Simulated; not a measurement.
# O2CoLi, a composed functional: a self-consistent calculation at fixed positions

Program: an electronic-structure code (development build), plane waves with its own PAW datasets. The cell is strained, with displaced atoms. It was generated, and needn't be a real material.

## Input

Lengths are in Å, energies in eV and positions fractional. Keys for the starting density, mixing and convergence are left out.

```yaml
crystal:
  lattice:
    - [1.400027, 2.406403, -0.041506]
    - [-1.407765, 2.410871, 0.004314]
    - [-0.073668, -1.641491, 4.692262]
  atoms:
    - { symbol: O, position: [0.257816, 0.197008, 0.669757], spin: 0.0 }
    - { symbol: O, position: [0.780113, 0.792907, 0.347118], spin: 0.0 }
    - { symbol: Co, position: [0.944615, 0.991782, 0.009368], spin: 3.0 }
    - { symbol: Li, position: [0.432407, 0.537173, 0.518166], spin: 0.0 }
kpoints:
  mp_grid: { grid: [7, 7, 4], shift: [0, 0, 0] }
magnetization:
  spin_polarized: true
scf:
  occupations: { method: gaussian, width: 0.0575 }
hamiltonian:
  pseudopotentials: { kind: paw }
  xc:
    exchange: pbe
    correlation: pbe
    exx: { coeff: 0.156, omega: 0.284 }
basis:
  ecutwfc: 420
```

## Result

- Free energy: -6460.6804 eV per cell, -1615.1701 eV per atom (its zero depends on the PAW datasets)
- Energy extrapolated to zero smearing: -6460.6801 eV per cell
- Valence electrons: 32
- k-points at the start of the run: 99
- Spin: collinear
- Total spin moment of the cell: about 4.0 μB

Electrons near each atom are the smooth valence density's integral over a sphere (radii in Å: O 0.95, Co 1.39, Li 1.40). The spheres may overlap, only waves up to 11 Å⁻¹ are summed, and the values aren't ionic charges. The spin moments are the program's own, from other spheres that don't overlap.

| Atom | Electrons | Spin moment, μB |
|---|---|---|
| O 1 | 5.62 | 0.55 |
| O 2 | 5.61 | 0.54 |
| Co 3 | 16.18 | 2.70 |
| Li 4 | 6.95 | 0.01 |

Long-wave Fourier components of the smooth valence density, as its integral over the cell times exp(-iG·r), in electrons:

| h k l | d, Å | Re | Im |
|---|---|---|---|
| 0 0 1 | 4.678 | 6.53 | -0.29 |
| 0 1 0 | 2.401 | 11.4 | 1.03 |
| 1 1 -1 | 2.380 | 9.43 | 4.24 |
| 1 0 0 | 2.372 | 9.10 | 2.91 |
| 0 0 2 | 2.339 | 9.08 | -1.30 |
| 1 0 -1 | 2.315 | 4.84 | 5.54 |
| 0 1 -1 | 2.281 | 5.37 | 0.38 |
| 1 1 0 | 2.267 | 4.74 | 4.99 |
| 0 1 1 | 2.016 | 15.0 | -0.68 |
| 1 1 -2 | 2.000 | 14.1 | 5.41 |
| 1 0 1 | 1.960 | 15.1 | 2.34 |
| 1 0 -2 | 1.867 | 11.6 | 3.08 |
| 0 1 -2 | 1.818 | 11.0 | 2.02 |
| 1 1 1 | 1.814 | 10.9 | 2.24 |

This state isn't known to be the ground state.
